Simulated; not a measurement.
# PbCdLi2, HSE06: a self-consistent calculation at fixed positions

Program: an electronic-structure code (development build), plane waves with its own PAW datasets. The cell is strained, with displaced atoms. It was generated, and needn't be a real material.

## Input

Lengths are in Å, energies in eV and positions fractional. Keys for the starting density, mixing and convergence are left out.

```yaml
crystal:
  lattice:
    - [0.003882, 3.307757, 3.272631]
    - [3.344361, -0.025057, 3.30157]
    - [3.298608, 3.290943, 0.020696]
  atoms:
    - { symbol: Pb, position: [0.483503, 0.49977, 0.524484] }
    - { symbol: Cd, position: [0.007069, 0.023704, 0.003763] }
    - { symbol: Li, position: [0.253897, 0.281217, 0.25268] }
    - { symbol: Li, position: [0.817471, 0.754002, 0.742649] }
kpoints:
  mp_grid: { grid: [3, 3, 3], shift: [0, 0, 0] }
magnetization:
  spin_polarized: false
scf:
  occupations: { method: gaussian, width: 0.0137 }
hamiltonian:
  pseudopotentials: { kind: paw }
  xc: hse06
basis:
  ecutwfc: 420
```

## Result

The hybrid ran on the mesh above. Its free energy and density were then corrected to a 5×5×5 mesh, by adding the change that a PBE run showed between the two meshes.

- Free energy: -20578.5086 eV per cell, -5144.6271 eV per atom (its zero depends on the PAW datasets)
- Valence electrons: 40
- k-points at the start of the run: 14
- Spin: not polarised

Electrons near each atom are the smooth valence density's integral over a sphere (radii in Å: Pb 1.40, Cd 1.40, Li 1.40). The spheres may overlap, only waves up to 11 Å⁻¹ are summed, and the values aren't ionic charges.

| Atom | Electrons |
|---|---|
| Pb 1 | 12.15 |
| Cd 2 | 18.76 |
| Li 3 | 2.85 |
| Li 4 | 2.90 |

Long-wave Fourier components of the smooth valence density, as its integral over the cell times exp(-iG·r), in electrons:

| h k l | d, Å | Re | Im |
|---|---|---|---|
| 0 1 0 | 3.852 | 5.57 | -2.26 |
| 1 1 1 | 3.813 | 5.43 | -2.74 |
| 1 0 0 | 3.807 | 7.04 | -1.82 |
| 0 0 1 | 3.781 | 6.08 | 1.05 |
| 0 1 1 | 3.319 | 18.4 | -3.35 |
| 1 0 1 | 3.312 | 18.8 | -0.57 |
| 1 1 0 | 3.276 | 18.5 | -0.58 |
| 1 -1 0 | 2.359 | 19.5 | 1.38 |
| 1 2 1 | 2.349 | 18.7 | -5.54 |
| 0 1 -1 | 2.332 | 19.4 | -0.93 |
| 1 1 2 | 2.330 | 19.0 | -4.65 |
| 2 1 1 | 2.326 | 18.5 | -4.11 |
| 1 0 -1 | 2.314 | 19.0 | 0.40 |
| 0 2 1 | 2.014 | 5.20 | -2.42 |

This state isn't known to be the ground state.
